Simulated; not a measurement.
# Gd3RuC4, PBE: a self-consistent calculation at fixed positions

Program: an electronic-structure code (development build), plane waves with its own PAW datasets. The cell is disordered. It was generated, and needn't be a real material.

## Input

Lengths are in Å, energies in eV and positions fractional. Keys for the starting density, mixing and convergence are left out.

```yaml
crystal:
  lattice:
    - [5.403896, 0.461228, 0.335386]
    - [-0.674874, 4.685309, 0.571355]
    - [0.044289, -1.381098, 4.990929]
  atoms:
    - { symbol: Gd, position: [0.070764, 0.598614, 0.925538] }
    - { symbol: Gd, position: [0.304142, 0.890836, 0.456931] }
    - { symbol: Gd, position: [0.80146, 0.106524, 0.196576] }
    - { symbol: Ru, position: [0.341032, 0.136062, 0.985902] }
    - { symbol: C, position: [0.925051, 0.596594, 0.387877] }
    - { symbol: C, position: [0.78654, 0.942651, 0.671897] }
    - { symbol: C, position: [0.093127, 0.333816, 0.499647] }
    - { symbol: C, position: [0.618048, 0.563367, 0.29722] }
kpoints:
  mp_grid: { grid: [4, 4, 4], shift: [0.0, 0.0, 0.5] }
magnetization:
  spin_polarized: false
scf:
  occupations: { method: fermi_dirac }
  lower_state_search: "off"
hamiltonian:
  pseudopotentials: { kind: paw }
  xc: pbe
basis:
  ecutwfc: 420
```

## Result

- Free energy: -34850.3175 eV per cell, -4356.2897 eV per atom (its zero depends on the PAW datasets)
- Energy extrapolated to zero smearing: -34849.3274 eV per cell
- Valence electrons: 86
- k-points at the start of the run: 32
- Spin: not polarised

Electrons near each atom are the smooth valence density's integral over a sphere (radii in Å: Gd 1.40, Ru 1.40, C 1.06). The spheres may overlap, only waves up to 11 Å⁻¹ are summed, and the values aren't ionic charges.

| Atom | Electrons |
|---|---|
| Gd 1 | 16.09 |
| Gd 2 | 16.09 |
| Gd 3 | 16.13 |
| Ru 4 | 15.05 |
| C 5 | 3.71 |
| C 6 | 3.22 |
| C 7 | 3.57 |
| C 8 | 3.50 |

Long-wave Fourier components of the smooth valence density, as its integral over the cell times exp(-iG·r), in electrons:

| h k l | d, Å | Re | Im |
|---|---|---|---|
| 1 0 0 | 5.423 | 9.90 | -12.5 |
| 0 0 1 | 5.118 | 8.61 | -12.3 |
| 0 1 0 | 4.711 | 14.8 | 0.00 |
| 1 0 1 | 3.796 | 16.8 | 2.39 |
| 0 1 -1 | 3.749 | 1.65 | -2.40 |
| 1 0 -1 | 3.653 | -6.18 | -3.25 |
| 1 -1 0 | 3.636 | -20.2 | -6.03 |
| 1 1 0 | 3.482 | -6.78 | 3.37 |
| 0 1 1 | 3.239 | -10.2 | -19.1 |
| 1 -1 1 | 3.179 | 6.42 | -2.97 |
| 1 1 -1 | 2.997 | -6.01 | 30.7 |
| 1 -1 -1 | 2.788 | -5.13 | -4.68 |
| 1 1 1 | 2.774 | -15.0 | 5.91 |
| 2 0 0 | 2.712 | -12.1 | 10.6 |

This state isn't known to be the ground state.
